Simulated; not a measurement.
# Sc6Nb2Fe, a composed functional: a self-consistent calculation at fixed positions

Program: an electronic-structure code (development build), plane waves with its own PAW datasets. The cell is a known structure type with other elements put in, at an estimated volume. It was generated, and needn't be a real material.

## Input

Lengths are in Å, energies in eV and positions fractional. Keys for the starting density, mixing and convergence are left out.

```yaml
crystal:
  lattice:
    - [3.582591, 6.205225, 0.0]
    - [-3.582591, 6.205225, 0.0]
    - [0.0, 0.0, 3.718113]
  atoms:
    - { symbol: Sc, position: [0.234, 0.766, 0.0] }
    - { symbol: Sc, position: [0.766, 0.0, 0.0] }
    - { symbol: Sc, position: [0.0, 0.234, 0.0] }
    - { symbol: Nb, position: [0.3333, 0.3334, 0.0] }
    - { symbol: Nb, position: [0.6667, 0.6666, 0.0] }
    - { symbol: Sc, position: [0.605, 0.395, 0.5] }
    - { symbol: Sc, position: [0.395, 0.0, 0.5] }
    - { symbol: Sc, position: [0.0, 0.605, 0.5] }
    - { symbol: Fe, position: [0.0, 0.0, 0.5] }
kpoints:
  mp_grid: { grid: [3, 3, 5], shift: [0.0, 0.0, 0.0] }
magnetization:
  spin_polarized: false
scf:
  occupations: { method: gaussian, width: 0.0535 }
  lower_state_search: "off"
hamiltonian:
  pseudopotentials: { kind: paw }
  xc: { exchange: slater, correlation: pbe }
basis:
  ecutwfc: 420
```

## Result

- Free energy: -25587.0852 eV per cell, -2843.0095 eV per atom (its zero depends on the PAW datasets)
- Energy extrapolated to zero smearing: -25587.0797 eV per cell
- Valence electrons: 108
- k-points at the start of the run: 12
- Spin: not polarised

Electrons near each atom are the smooth valence density's integral over a sphere (radii in Å: Sc 1.40, Nb 1.40, Fe 1.40). The spheres may overlap, only waves up to 11 Å⁻¹ are summed, and the values aren't ionic charges.

| Atom | Electrons |
|---|---|
| Sc 1 | 9.94 |
| Sc 2 | 9.94 |
| Sc 3 | 9.94 |
| Nb 4 | 11.49 |
| Nb 5 | 11.49 |
| Sc 6 | 9.74 |
| Sc 7 | 9.74 |
| Sc 8 | 9.74 |
| Fe 9 | 16.11 |

Long-wave Fourier components of the smooth valence density, as its integral over the cell times exp(-iG·r), in electrons:

| h k l | d, Å | Re | Im |
|---|---|---|---|
| 0 1 0 | 6.205 | 9.55 | 0.00 |
| 1 0 0 | 6.205 | 9.56 | 0.00 |
| 1 1 0 | 6.205 | 9.56 | 0.00 |
| 0 0 1 | 3.718 | 3.94 | 0.00 |
| 1 2 0 | 3.583 | 13.5 | -2.93 |
| 1 -1 0 | 3.583 | 13.5 | -2.93 |
| 2 1 0 | 3.583 | 13.5 | 2.93 |
| 0 1 1 | 3.189 | -7.23 | 0.00 |
| 0 1 -1 | 3.189 | -7.23 | 0.00 |
| 1 0 1 | 3.189 | -7.22 | 0.00 |
| 1 0 -1 | 3.189 | -7.22 | 0.00 |
| 1 1 1 | 3.189 | -7.22 | 0.00 |
| 1 1 -1 | 3.189 | -7.22 | 0.00 |
| 0 2 0 | 3.103 | 8.19 | 0.00 |

This state isn't known to be the ground state.
